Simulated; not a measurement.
# Pt2SiGeYb, PBE: a self-consistent calculation at fixed positions

Program: an electronic-structure code (development build), plane waves with its own PAW datasets. The cell is a crystal's, with a point defect. It was generated, and needn't be a real material.

## Input

Lengths are in Å, energies in eV and positions fractional. Keys for the starting density, mixing and convergence are left out.

```yaml
crystal:
  lattice:
    - [-0.0295, 4.055126, 0.024914]
    - [4.038487, -0.0295, 0.025591]
    - [1.973735, 1.982868, -4.876938]
  atoms:
    - { symbol: Pt, position: [0.722549, 0.294426, 0.531123] }
    - { symbol: Pt, position: [0.286311, 0.764948, 0.408127] }
    - { symbol: Si, position: [0.409781, 0.334708, 0.260109] }
    - { symbol: Ge, position: [0.604084, 0.587406, 0.753692] }
    - { symbol: Yb, position: [0.02844, 0.01014, 0.007658] }
kpoints:
  mp_grid: { grid: [5, 5, 4], shift: [0.5, 0.5, 0.5] }
magnetization:
  spin_polarized: false
scf:
  occupations: { method: fermi_dirac }
  lower_state_search: "off"
hamiltonian:
  pseudopotentials: { kind: paw }
  xc: pbe
basis:
  ecutwfc: 420
```

## Result

- Free energy: -43771.7149 eV per cell, -8754.3430 eV per atom (its zero depends on the PAW datasets)
- Energy extrapolated to zero smearing: -43771.6451 eV per cell
- Valence electrons: 78
- k-points at the start of the run: 50
- Spin: not polarised

Electrons near each atom are the smooth valence density's integral over a sphere (radii in Å: Pt 1.40, Si 1.40, Ge 1.40, Yb 1.40). The spheres may overlap, only waves up to 11 Å⁻¹ are summed, and the values aren't ionic charges.

| Atom | Electrons |
|---|---|
| Pt 1 | 17.83 |
| Pt 2 | 17.66 |
| Si 3 | 4.68 |
| Ge 4 | 14.25 |
| Yb 5 | 22.20 |

Long-wave Fourier components of the smooth valence density, as its integral over the cell times exp(-iG·r), in electrons:

| h k l | d, Å | Re | Im |
|---|---|---|---|
| 0 0 1 | 4.902 | -6.31 | 3.22 |
| 1 0 0 | 3.763 | 2.83 | 2.47 |
| 0 1 0 | 3.751 | 5.95 | 3.37 |
| 1 0 1 | 3.731 | 5.56 | -11.8 |
| 0 1 1 | 3.717 | 22.9 | -10.1 |
| 1 -1 0 | 2.882 | 6.40 | -6.52 |
| 1 1 1 | 2.840 | 5.10 | -0.92 |
| 1 0 -1 | 2.560 | 30.2 | 2.42 |
| 0 1 -1 | 2.556 | 14.7 | 9.10 |
| 1 0 2 | 2.529 | 30.5 | -5.91 |
| 0 1 2 | 2.525 | 8.40 | -9.44 |
| 1 -1 1 | 2.485 | 31.6 | 11.9 |
| 1 -1 -1 | 2.484 | 27.6 | -9.39 |
| 1 1 0 | 2.477 | 34.2 | -14.7 |

This state isn't known to be the ground state.
